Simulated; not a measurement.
# Cu2K2F2, PBE: a self-consistent calculation at fixed positions

Program: an electronic-structure code (development build), plane waves with its own PAW datasets. The cell is a known structure type with other elements put in, at an estimated volume. It was generated, and needn't be a real material.

## Input

Lengths are in Å, energies in eV and positions fractional. Keys for the starting density, mixing and convergence are left out.

```yaml
crystal:
  lattice:
    - [1.991916, 3.450097, 0.0]
    - [-1.991916, 3.450097, 0.0]
    - [0.0, 0.0, 8.887697]
  atoms:
    - { symbol: Cu, position: [0.3333, 0.3334, 0.75] }
    - { symbol: Cu, position: [0.6666, 0.6667, 0.25] }
    - { symbol: K, position: [0.0, 0.0, 0.0] }
    - { symbol: K, position: [0.0, 0.0, 0.5] }
    - { symbol: F, position: [0.3333, 0.3334, 0.25] }
    - { symbol: F, position: [0.6666, 0.6667, 0.75] }
kpoints:
  mp_grid: { grid: [5, 5, 2], shift: [0.0, 0.0, 0.5] }
magnetization:
  spin_polarized: false
scf:
  occupations: { method: fermi_dirac }
  lower_state_search: "off"
hamiltonian:
  pseudopotentials: { kind: paw }
  xc: pbe
basis:
  ecutwfc: 420
```

## Result

- Free energy: -17941.0915 eV per cell, -2990.1819 eV per atom (its zero depends on the PAW datasets)
- Energy extrapolated to zero smearing: -17941.0498 eV per cell
- Valence electrons: 70
- k-points at the start of the run: 9
- Spin: not polarised

Electrons near each atom are the smooth valence density's integral over a sphere (radii in Å: Cu 1.40, K 1.40, F 0.96). The spheres may overlap, only waves up to 11 Å⁻¹ are summed, and the values aren't ionic charges.

| Atom | Electrons |
|---|---|
| Cu 1 | 18.12 |
| Cu 2 | 18.12 |
| K 3 | 7.87 |
| K 4 | 7.87 |
| F 5 | 6.61 |
| F 6 | 6.61 |

Long-wave Fourier components of the smooth valence density, as its integral over the cell times exp(-iG·r), in electrons:

| h k l | d, Å | Re | Im |
|---|---|---|---|
| 0 0 2 | 4.444 | -32.9 | 0.00 |
| 0 1 0 | 3.450 | -9.97 | 0.01 |
| 1 0 0 | 3.450 | -9.97 | -0.01 |
| 1 1 0 | 3.450 | -9.96 | 0.00 |
| 0 1 1 | 3.216 | 16.2 | -0.01 |
| 0 1 -1 | 3.216 | -16.2 | 0.01 |
| 1 0 1 | 3.216 | 16.2 | 0.01 |
| 1 0 -1 | 3.216 | -16.2 | -0.01 |
| 1 1 1 | 3.216 | -16.2 | 0.00 |
| 1 1 -1 | 3.216 | 16.2 | 0.00 |
| 0 1 2 | 2.725 | 28.3 | -0.01 |
| 0 1 -2 | 2.725 | 28.3 | -0.01 |
| 1 0 2 | 2.725 | 28.3 | 0.01 |
| 1 0 -2 | 2.725 | 28.3 | 0.01 |

This state isn't known to be the ground state.
